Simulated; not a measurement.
# S, PBE: a self-consistent calculation at fixed positions

Program: an electronic-structure code (development build), plane waves with its own PAW datasets. The system is an isolated atom, molecule or cluster in a periodic box.

## Input

Lengths are in Å, energies in eV and positions fractional. Keys for the starting density, mixing and convergence are left out.

```yaml
crystal:
  lattice:
    - [9.106244, 0.0, 0.0]
    - [0.0, 5.438555, 0.0]
    - [0.0, 0.0, 7.007801]
  atoms:
    - { symbol: S, position: [0.720739, 0.504228, 0.337701] }
kpoints:
  mp_grid: { grid: [1, 1, 1], shift: [0.0, 0.0, 0.0] }
magnetization:
  spin_polarized: false
scf:
  occupations: { method: fermi_dirac }
  lower_state_search: "off"
hamiltonian:
  pseudopotentials: { kind: paw }
  xc: pbe
basis:
  ecutwfc: 420
```

## Result

- Free energy: -898.2788 eV per cell, -898.2788 eV per atom (its zero depends on the PAW datasets)
- Energy extrapolated to zero smearing: -898.0882 eV per cell
- Valence electrons: 6
- k-points at the start of the run: 1
- Spin: not polarised

Electrons near each atom are the smooth valence density's integral over a sphere (radii in Å: S 1.32). The spheres may overlap, only waves up to 11 Å⁻¹ are summed, and the values aren't ionic charges.

| Atom | Electrons |
|---|---|
| S 1 | 4.70 |

Long-wave Fourier components of the smooth valence density, as its integral over the cell times exp(-iG·r), in electrons:

| h k l | d, Å | Re | Im |
|---|---|---|---|
| 1 0 0 | 9.106 | -0.99 | 5.33 |
| 0 0 1 | 7.008 | -2.65 | -4.32 |
| 1 0 1 | 5.554 | 4.28 | -1.65 |
| 1 0 -1 | 5.554 | -3.40 | -3.08 |
| 0 1 0 | 5.439 | -4.58 | 0.12 |
| 1 1 0 | 4.669 | 0.65 | -4.10 |
| 1 -1 0 | 4.669 | 0.87 | -4.06 |
| 2 0 0 | 4.553 | -3.77 | -1.45 |
| 0 1 1 | 4.296 | 2.13 | 3.26 |
| 0 1 -1 | 4.296 | 1.95 | -3.37 |
| 1 1 1 | 3.886 | -3.27 | 1.36 |
| 1 1 -1 | 3.886 | 2.68 | 2.30 |
| 1 -1 1 | 3.886 | -3.33 | 1.18 |
| 1 -1 -1 | 3.886 | 2.56 | 2.44 |

This state isn't known to be the ground state.
